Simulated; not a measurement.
# Co2Si2S2, PBE +U: a self-consistent calculation at fixed positions

Program: an electronic-structure code (development build), plane waves with its own PAW datasets. The cell is a known structure type with other elements put in, at an estimated volume. It was generated, and needn't be a real material.

## Input

Lengths are in Å, energies in eV and positions fractional. Keys for the starting density, mixing and convergence are left out.

```yaml
crystal:
  lattice:
    - [4.49907392, 0.0, 0.0]
    - [0.0, 5.40738283, 0.0]
    - [-0.01149592, 0.0, 3.2924803]
  atoms:
    - { symbol: Co, position: [0.24824, 0.0, 0.2448] }
    - { symbol: Co, position: [0.75176, 0.5, 0.7552] }
    - { symbol: Si, position: [0.04766, 0.37149, 0.25547] }
    - { symbol: Si, position: [0.95234, 0.87149, 0.74453] }
    - { symbol: S, position: [0.44104, 0.62236, 0.24239] }
    - { symbol: S, position: [0.55896, 0.12236, 0.75761] }
kpoints:
  mp_grid: { grid: [4, 4, 6], shift: [0.0, 0.5, 0.5] }
magnetization:
  spin_polarized: true
scf:
  occupations: { method: fermi_dirac }
hamiltonian:
  pseudopotentials: { kind: paw }
  xc: pbe
  hubbard:
    projectors: all-electron-ortho-atomic
    sites:
      - { species: Co, l: d, u_eff: 1.31 }
      - { species: S, l: p, u_eff: 0.0 }
    v: [{ species: [Co, S], l: [d, p], v: 0.82, r_cut: 2.662 }]
basis:
  ecutwfc: 420
```

## Result

- Free energy: -13328.3997 eV per cell, -2221.3999 eV per atom (its zero depends on the PAW datasets)
- Energy extrapolated to zero smearing: -13328.3481 eV per cell
- Valence electrons: 54
- k-points at the start of the run: 24
- Spin: collinear, with every site's spin moment under 0.01 μB

Electrons near each atom are the smooth valence density's integral over a sphere (radii in Å: Co 1.39, Si 1.40, S 1.32). The spheres may overlap, only waves up to 11 Å⁻¹ are summed, and the values aren't ionic charges.

| Atom | Electrons |
|---|---|
| Co 1 | 17.59 |
| Co 2 | 17.59 |
| Si 3 | 3.79 |
| Si 4 | 3.79 |
| S 5 | 5.59 |
| S 6 | 5.59 |

Long-wave Fourier components of the smooth valence density, as its integral over the cell times exp(-iG·r), in electrons:

| h k l | d, Å | Re | Im |
|---|---|---|---|
| 1 0 0 | 4.499 | -2.90 | 0.00 |
| 1 1 0 | 3.458 | 0.92 | -24.8 |
| 1 -1 0 | 3.458 | -0.92 | -24.8 |
| 0 0 1 | 3.292 | 1.06 | 0.00 |
| 0 1 1 | 2.812 | 1.90 | -20.0 |
| 0 1 -1 | 2.812 | -1.90 | 20.0 |
| 0 2 0 | 2.704 | 24.0 | -2.78 |
| 1 0 -1 | 2.661 | 25.4 | 0.00 |
| 1 0 1 | 2.653 | -25.8 | 0.00 |
| 1 1 -1 | 2.388 | 2.60 | 1.20 |
| 1 -1 -1 | 2.388 | -2.60 | 1.20 |
| 1 1 1 | 2.381 | -2.50 | -2.57 |
| 1 -1 1 | 2.381 | 2.50 | -2.57 |
| 1 2 0 | 2.317 | 0.18 | 3.21 |

This state isn't known to be the ground state.
